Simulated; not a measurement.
# SbRhMn, HSE06: a self-consistent calculation at fixed positions

Program: an electronic-structure code (development build), plane waves with its own PAW datasets. The cell matches entry 1538780 of the Crystallography Open Database, at 0.981 times its volume per atom.

## Input

Lengths are in Å, energies in eV and positions fractional. Keys for the starting density, mixing and convergence are left out.

```yaml
crystal:
  lattice:
    - [0.0, 3.052412, 3.052412]
    - [3.052412, 0.0, 3.052412]
    - [3.052412, 3.052412, 0.0]
  atoms:
    - { symbol: Sb, position: [0.0, 0.0, 0.0] }
    - { symbol: Rh, position: [0.25, 0.25, 0.25] }
    - { symbol: Mn, position: [0.5, 0.5, 0.5] }
kpoints:
  mp_grid: { grid: [3, 3, 3], shift: [0, 0, 0] }
magnetization:
  spin_polarized: false
scf:
  occupations: { method: cold, width: 0.1644 }
hamiltonian:
  pseudopotentials: { kind: paw }
  xc: hse06
basis:
  ecutwfc: 420
```

## Result

The hybrid ran on the mesh above. Its free energy and density were then corrected to a 5×5×5 mesh, by adding the change that a PBE run showed between the two meshes.

- Free energy: -16789.0122 eV per cell, -5596.3374 eV per atom (its zero depends on the PAW datasets)
- Valence electrons: 47
- k-points at the start of the run: 4
- Spin: not polarised

Electrons near each atom are the smooth valence density's integral over a sphere (radii in Å: Sb 1.40, Rh 1.40, Mn 1.40). The spheres may overlap, only waves up to 11 Å⁻¹ are summed, and the values aren't ionic charges.

| Atom | Electrons |
|---|---|
| Sb 1 | 13.21 |
| Rh 2 | 16.54 |
| Mn 3 | 14.22 |

Long-wave Fourier components of the smooth valence density, as its integral over the cell times exp(-iG·r), in electrons:

| h k l | d, Å | Re | Im |
|---|---|---|---|
| 0 0 1 | 3.525 | -1.32 | -12.1 |
| 0 1 0 | 3.525 | -1.32 | -12.1 |
| 1 0 0 | 3.525 | -1.32 | -12.1 |
| 1 1 1 | 3.525 | -1.32 | 12.1 |
| 0 1 1 | 3.052 | 8.55 | 0.00 |
| 1 0 1 | 3.052 | 8.55 | 0.00 |
| 1 1 0 | 3.052 | 8.55 | 0.00 |
| 0 1 -1 | 2.158 | 21.8 | 0.00 |
| 1 0 -1 | 2.158 | 21.8 | 0.00 |
| 1 1 2 | 2.158 | 21.8 | 0.00 |
| 1 2 1 | 2.158 | 21.8 | 0.00 |
| 1 -1 0 | 2.158 | 21.8 | 0.00 |
| 2 1 1 | 2.158 | 21.8 | 0.00 |
| 0 1 2 | 1.841 | -1.61 | 5.66 |

This state isn't known to be the ground state.
